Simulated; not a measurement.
# Se2O6Pb2Os, BLYP: a self-consistent calculation at fixed positions

Program: an electronic-structure code (development build), plane waves with its own PAW datasets. The cell is a crystal's, with a point defect. It was generated, and needn't be a real material.

## Input

Lengths are in Å, energies in eV and positions fractional. Keys for the starting density, mixing and convergence are left out.

```yaml
crystal:
  lattice:
    - [5.46279, 0.099809, 4.316448]
    - [0.142032, 5.788053, -0.044736]
    - [-1.89259, -0.079286, 4.366209]
  atoms:
    - { symbol: Se, position: [0.359175, 0.750781, 0.576783] }
    - { symbol: Se, position: [0.642197, 0.249311, 0.462238] }
    - { symbol: O, position: [0.831206, 0.027877, 0.316106] }
    - { symbol: O, position: [0.165688, 0.512513, 0.705245] }
    - { symbol: O, position: [0.168558, 0.97542, 0.706912] }
    - { symbol: O, position: [0.841809, 0.474361, 0.299693] }
    - { symbol: Pb, position: [0.198706, 0.228547, 0.131058] }
    - { symbol: Pb, position: [0.825125, 0.760589, 0.830358] }
    - { symbol: O, position: [0.615226, 0.267497, 0.823707] }
    - { symbol: O, position: [0.35497, 0.751938, 0.180814] }
    - { symbol: Os, position: [0.038536, 0.831727, 0.303271] }
kpoints:
  mp_grid: { grid: [3, 3, 4], shift: [0.5, 0.5, 0.5] }
magnetization:
  spin_polarized: false
scf:
  occupations: { method: gaussian, width: 0.0774 }
  lower_state_search: "off"
hamiltonian:
  pseudopotentials: { kind: paw }
  xc: blyp
basis:
  ecutwfc: 420
```

## Result

- Free energy: -49642.4396 eV per cell, -4512.9491 eV per atom (its zero depends on the PAW datasets)
- Energy extrapolated to zero smearing: -49642.4313 eV per cell
- Valence electrons: 112
- k-points at the start of the run: 18
- Spin: not polarised

Electrons near each atom are the smooth valence density's integral over a sphere (radii in Å: Se 1.40, O 0.95, Pb 1.40, Os 1.40). The spheres may overlap, only waves up to 11 Å⁻¹ are summed, and the values aren't ionic charges.

| Atom | Electrons |
|---|---|
| Se 1 | 15.49 |
| Se 2 | 16.02 |
| O 3 | 5.87 |
| O 4 | 5.51 |
| O 5 | 5.64 |
| O 6 | 5.53 |
| Pb 7 | 11.89 |
| Pb 8 | 11.95 |
| O 9 | 5.69 |
| O 10 | 5.58 |
| Os 11 | 15.22 |

Long-wave Fourier components of the smooth valence density, as its integral over the cell times exp(-iG·r), in electrons:

| h k l | d, Å | Re | Im |
|---|---|---|---|
| 1 0 0 | 6.725 | 8.55 | -4.81 |
| 0 1 0 | 5.782 | 8.28 | 11.3 |
| 0 0 1 | 4.596 | -18.3 | -6.90 |
| 1 1 0 | 4.471 | 20.6 | 9.62 |
| 1 0 1 | 4.353 | 8.75 | -14.8 |
| 1 -1 0 | 4.303 | -7.86 | -14.2 |
| 0 1 -1 | 3.675 | 6.10 | 2.17 |
| 0 1 1 | 3.526 | -8.64 | -8.99 |
| 1 -1 1 | 3.503 | 20.1 | -0.25 |
| 1 1 1 | 3.453 | -26.5 | -9.31 |
| 1 0 -1 | 3.408 | 6.93 | 7.63 |
| 2 0 0 | 3.362 | -16.9 | -2.95 |
| 2 0 1 | 3.124 | -0.05 | -5.46 |
| 1 1 -1 | 3.003 | -21.4 | 1.77 |

This state isn't known to be the ground state.
